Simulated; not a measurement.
# K2Mo6, r2SCAN with spin-orbit coupling: a self-consistent calculation at fixed positions

Program: an electronic-structure code (development build), plane waves with its own PAW datasets. The cell is a known structure type with other elements put in, at an estimated volume. It was generated, and needn't be a real material.

## Input

Lengths are in Å, energies in eV and positions fractional. Keys for the starting density, mixing and convergence are left out.

```yaml
crystal:
  lattice:
    - [5.457538, 0.0, 0.0]
    - [0.0, 5.457538, 0.0]
    - [0.0, 0.0, 5.457538]
  atoms:
    - { symbol: K, position: [0.0, 0.0, 0.0] }
    - { symbol: K, position: [0.5, 0.5, 0.5] }
    - { symbol: Mo, position: [0.25, 0.0, 0.5] }
    - { symbol: Mo, position: [0.5, 0.75, 0.0] }
    - { symbol: Mo, position: [0.75, 0.0, 0.5] }
    - { symbol: Mo, position: [0.5, 0.25, 0.0] }
    - { symbol: Mo, position: [0.0, 0.5, 0.75] }
    - { symbol: Mo, position: [0.0, 0.5, 0.25] }
kpoints:
  mp_grid: { grid: [4, 4, 4], shift: [0.5, 0.5, 0.5] }
magnetization:
  noncollinear: true
  spin_orbit: true
scf:
  occupations: { method: fermi_dirac }
hamiltonian:
  pseudopotentials: { kind: paw_fr }
  xc: r2scan
basis:
  ecutwfc: 500
```

## Result

- Free energy: -32839.4426 eV per cell, -4104.9303 eV per atom (its zero depends on the PAW datasets)
- Energy extrapolated to zero smearing: -32839.2612 eV per cell
- Valence electrons: 102
- k-points at the start of the run: 4
- Spin: spinor wavefunctions, with every site's spin moment under 0.01 μB

Electrons near each atom are the smooth valence density's integral over a sphere (radii in Å: K 1.40, Mo 1.40). The spheres may overlap, only waves up to 11 Å⁻¹ are summed, and the values aren't ionic charges.

| Atom | Electrons |
|---|---|
| K 1 | 8.22 |
| K 2 | 8.22 |
| Mo 3 | 12.37 |
| Mo 4 | 12.37 |
| Mo 5 | 12.37 |
| Mo 6 | 12.37 |
| Mo 7 | 12.37 |
| Mo 8 | 12.37 |

Long-wave Fourier components of the smooth valence density, as its integral over the cell times exp(-iG·r), in electrons:

| h k l | d, Å | Re | Im |
|---|---|---|---|
| 0 1 1 | 3.859 | -6.90 | 0.00 |
| 0 1 -1 | 3.859 | -6.90 | 0.00 |
| 1 0 1 | 3.859 | -6.90 | 0.00 |
| 1 0 -1 | 3.859 | -6.90 | 0.00 |
| 1 1 0 | 3.859 | -6.90 | 0.00 |
| 1 -1 0 | 3.859 | -6.90 | 0.00 |
| 0 0 2 | 2.729 | 23.0 | 0.00 |
| 0 2 0 | 2.729 | 23.0 | 0.00 |
| 2 0 0 | 2.729 | 23.0 | 0.00 |
| 0 1 2 | 2.441 | 23.6 | 0.00 |
| 0 1 -2 | 2.441 | 23.6 | 0.00 |
| 0 2 1 | 2.441 | -23.6 | 0.00 |
| 0 2 -1 | 2.441 | -23.6 | 0.00 |
| 1 0 2 | 2.441 | -23.6 | 0.00 |

This state isn't known to be the ground state.
